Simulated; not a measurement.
# InKCd2F6, r2SCAN0: a self-consistent calculation at fixed positions

Program: an electronic-structure code (development build), plane waves with its own PAW datasets. The cell is a known structure type with other elements put in, then strained and with its atoms displaced. It was generated, and needn't be a real material.

## Input

Lengths are in Å, energies in eV and positions fractional. Keys for the starting density, mixing and convergence are left out.

```yaml
crystal:
  lattice:
    - [-0.228819, 6.147654, -0.025116]
    - [5.910122, -0.228819, -0.13021]
    - [2.932926, 2.977216, -4.201542]
  atoms:
    - { symbol: In, position: [0.00764, 0.022542, 0.973822] }
    - { symbol: K, position: [0.491476, 0.515132, 0.978194] }
    - { symbol: Cd, position: [0.731333, 0.234708, 0.511406] }
    - { symbol: Cd, position: [0.248799, 0.754345, 0.502886] }
    - { symbol: F, position: [0.23725, 0.81554, 0.988283] }
    - { symbol: F, position: [0.776643, 0.736821, 0.018125] }
    - { symbol: F, position: [0.752596, 0.207164, 0.952605] }
    - { symbol: F, position: [0.198074, 0.257251, 0.010779] }
    - { symbol: F, position: [0.221725, 0.207436, 0.549879] }
    - { symbol: F, position: [0.784615, 0.757568, 0.439538] }
kpoints:
  mp_grid: { grid: [2, 2, 3], shift: [0, 0, 0] }
magnetization:
  spin_polarized: false
scf:
  occupations: { method: fermi_dirac }
hamiltonian:
  pseudopotentials: { kind: paw }
  xc: r2scan0
basis:
  ecutwfc: 500
```

## Result

The hybrid ran on the mesh above. Its free energy and density were then corrected to a 4×4×5 mesh, by adding the change that an r2SCAN run showed between the two meshes.

- Free energy: -28546.6777 eV per cell, -2854.6678 eV per atom (its zero depends on the PAW datasets)
- Valence electrons: 104
- k-points at the start of the run: 8
- Spin: not polarised

Electrons near each atom are the smooth valence density's integral over a sphere (radii in Å: In 1.40, K 1.40, Cd 1.40, F 0.96). The spheres may overlap, only waves up to 11 Å⁻¹ are summed, and the values aren't ionic charges.

| Atom | Electrons |
|---|---|
| In 1 | 13.01 |
| K 2 | 8.16 |
| Cd 3 | 18.34 |
| Cd 4 | 18.39 |
| F 5 | 6.81 |
| F 6 | 6.82 |
| F 7 | 6.78 |
| F 8 | 6.84 |
| F 9 | 6.91 |
| F 10 | 6.83 |

Long-wave Fourier components of the smooth valence density, as its integral over the cell times exp(-iG·r), in electrons:

| h k l | d, Å | Re | Im |
|---|---|---|---|
| 1 0 1 | 4.947 | 8.70 | -0.28 |
| 0 1 1 | 4.899 | 9.41 | 0.95 |
| 1 0 0 | 4.895 | 7.57 | -0.76 |
| 0 1 0 | 4.695 | 10.4 | -0.66 |
| 1 -1 0 | 4.421 | -3.20 | -1.15 |
| 0 0 1 | 4.121 | -3.05 | 4.56 |
| 1 1 1 | 4.097 | -4.15 | 1.86 |
| 2 0 1 | 3.067 | 30.4 | 0.43 |
| 1 -1 -1 | 3.054 | 30.5 | 5.63 |
| 1 -1 1 | 2.976 | 28.6 | 0.54 |
| 1 1 2 | 2.963 | 26.9 | 4.79 |
| 0 2 1 | 2.946 | 30.9 | 2.52 |
| 1 1 0 | 2.851 | 27.3 | -1.45 |
| 2 -1 0 | 2.669 | 7.10 | -0.66 |

This state isn't known to be the ground state.
